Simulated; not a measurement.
# Y4Au4Re4NdGa6, PBE: a self-consistent calculation at fixed positions

Program: an electronic-structure code (development build), plane waves with its own PAW datasets. The cell is a stack of two films. It was generated, and needn't be a real material.

## Input

Lengths are in Å, energies in eV and positions fractional. Keys for the starting density, mixing and convergence are left out.

```yaml
crystal:
  lattice:
    - [4.898873, -0.040003, 0.108313]
    - [0.047678, -5.84506, 0.036499]
    - [0.331514, -0.093731, 15.337254]
  atoms:
    - { symbol: "Y", position: [0.942648, 0.126803, 0.072557], spin: 0.0 }
    - { symbol: "Y", position: [0.492621, 0.590928, 0.230447], spin: 0.0 }
    - { symbol: "Y", position: [0.938899, 0.11485, 0.396377], spin: 0.0 }
    - { symbol: "Y", position: [0.477183, 0.592856, 0.536469], spin: 0.0 }
    - { symbol: Au, position: [0.47776, 0.344291, 0.073071], spin: 0.0 }
    - { symbol: Au, position: [0.962413, 0.848571, 0.235168], spin: 0.0 }
    - { symbol: Au, position: [0.471319, 0.314114, 0.382548], spin: 0.0 }
    - { symbol: Au, position: [0.979172, 0.855664, 0.547217], spin: 0.0 }
    - { symbol: Re, position: [0.950188, 0.599498, 0.06908], spin: 2.0 }
    - { symbol: Re, position: [0.487895, 0.120903, 0.235131], spin: -2.0 }
    - { symbol: Re, position: [0.965041, 0.613118, 0.386439], spin: 2.0 }
    - { symbol: Re, position: [0.497552, 0.105206, 0.53854], spin: -2.0 }
    - { symbol: Nd, position: [0.749576, 0.061855, 0.689832], spin: 3.0 }
    - { symbol: Ga, position: [0.203435, 0.590091, 0.945211], spin: 0.0 }
    - { symbol: Ga, position: [0.218053, 0.542442, 0.747297], spin: 0.0 }
    - { symbol: Ga, position: [0.220201, 0.899663, 0.863245], spin: 0.0 }
    - { symbol: Ga, position: [0.239372, 0.293812, 0.837417], spin: 0.0 }
    - { symbol: Ga, position: [0.520711, 0.570889, 0.848432], spin: 0.0 }
    - { symbol: Ga, position: [0.960507, 0.555976, 0.84767], spin: 0.0 }
kpoints:
  mp_grid: { grid: [4, 3, 2], shift: [0.5, 0.0, 0.0] }
magnetization:
  spin_polarized: true
scf:
  occupations: { method: gaussian, width: 0.0353 }
hamiltonian:
  pseudopotentials: { kind: paw }
  xc: pbe
basis:
  ecutwfc: 420
```

## Result

- Free energy: -141472.3548 eV per cell, -7445.9134 eV per atom (its zero depends on the PAW datasets)
- Energy extrapolated to zero smearing: -141472.3508 eV per cell
- Valence electrons: 272
- k-points at the start of the run: 12
- Spin: collinear

Electrons near each atom are the smooth valence density's integral over a sphere (radii in Å: Y 1.40, Au 1.40, Re 1.40, Nd 1.40, Ga 1.40). The spheres may overlap, only waves up to 11 Å⁻¹ are summed, and the values aren't ionic charges. The spin moments are the program's own, from other spheres that don't overlap.

| Atom | Electrons | Spin moment, μB |
|---|---|---|
| Y 1 | 9.02 | 0.01 |
| Y 2 | 9.02 | 0.00 |
| Y 3 | 9.14 | 0.01 |
| Y 4 | 8.94 | 0.00 |
| Au 5 | 18.03 | -0.07 |
| Au 6 | 18.02 | -0.11 |
| Au 7 | 18.22 | -0.12 |
| Au 8 | 18.06 | -0.06 |
| Re 9 | 13.63 | -0.68 |
| Re 10 | 13.47 | -1.07 |
| Re 11 | 13.39 | -1.24 |
| Re 12 | 13.62 | -0.65 |
| Nd 13 | 11.66 | 3.19 |
| Ga 14 | 13.58 | 0.00 |
| Ga 15 | 13.10 | -0.01 |
| Ga 16 | 12.42 | -0.01 |
| Ga 17 | 13.29 | -0.01 |
| Ga 18 | 13.15 | -0.01 |
| Ga 19 | 13.77 | 0.00 |

Long-wave Fourier components of the smooth valence density, as its integral over the cell times exp(-iG·r), in electrons:

| h k l | d, Å | Re | Im |
|---|---|---|---|
| 0 0 1 | 15.325 | 4.85 | -8.85 |
| 0 0 2 | 7.663 | -0.22 | 24.4 |
| 0 1 0 | 5.844 | -24.6 | 4.02 |
| 0 1 1 | 5.482 | -48.9 | -12.2 |
| 0 1 -1 | 5.439 | -25.2 | 14.4 |
| 0 0 3 | 5.109 | -35.7 | 1.54 |
| 1 0 0 | 4.895 | 5.95 | -19.1 |
| 1 0 1 | 4.723 | 32.5 | -15.9 |
| 0 1 2 | 4.674 | -7.08 | -36.4 |
| 0 1 -2 | 4.621 | -3.22 | 28.4 |
| 1 0 -1 | 4.605 | -17.0 | -29.2 |
| 1 0 2 | 4.209 | 33.0 | 8.85 |
| 1 0 -2 | 4.046 | -26.3 | -3.46 |
| 0 1 3 | 3.869 | -43.1 | 16.1 |

This state isn't known to be the ground state. An open f shell has many self-consistent states, and a run often ends in a higher one.
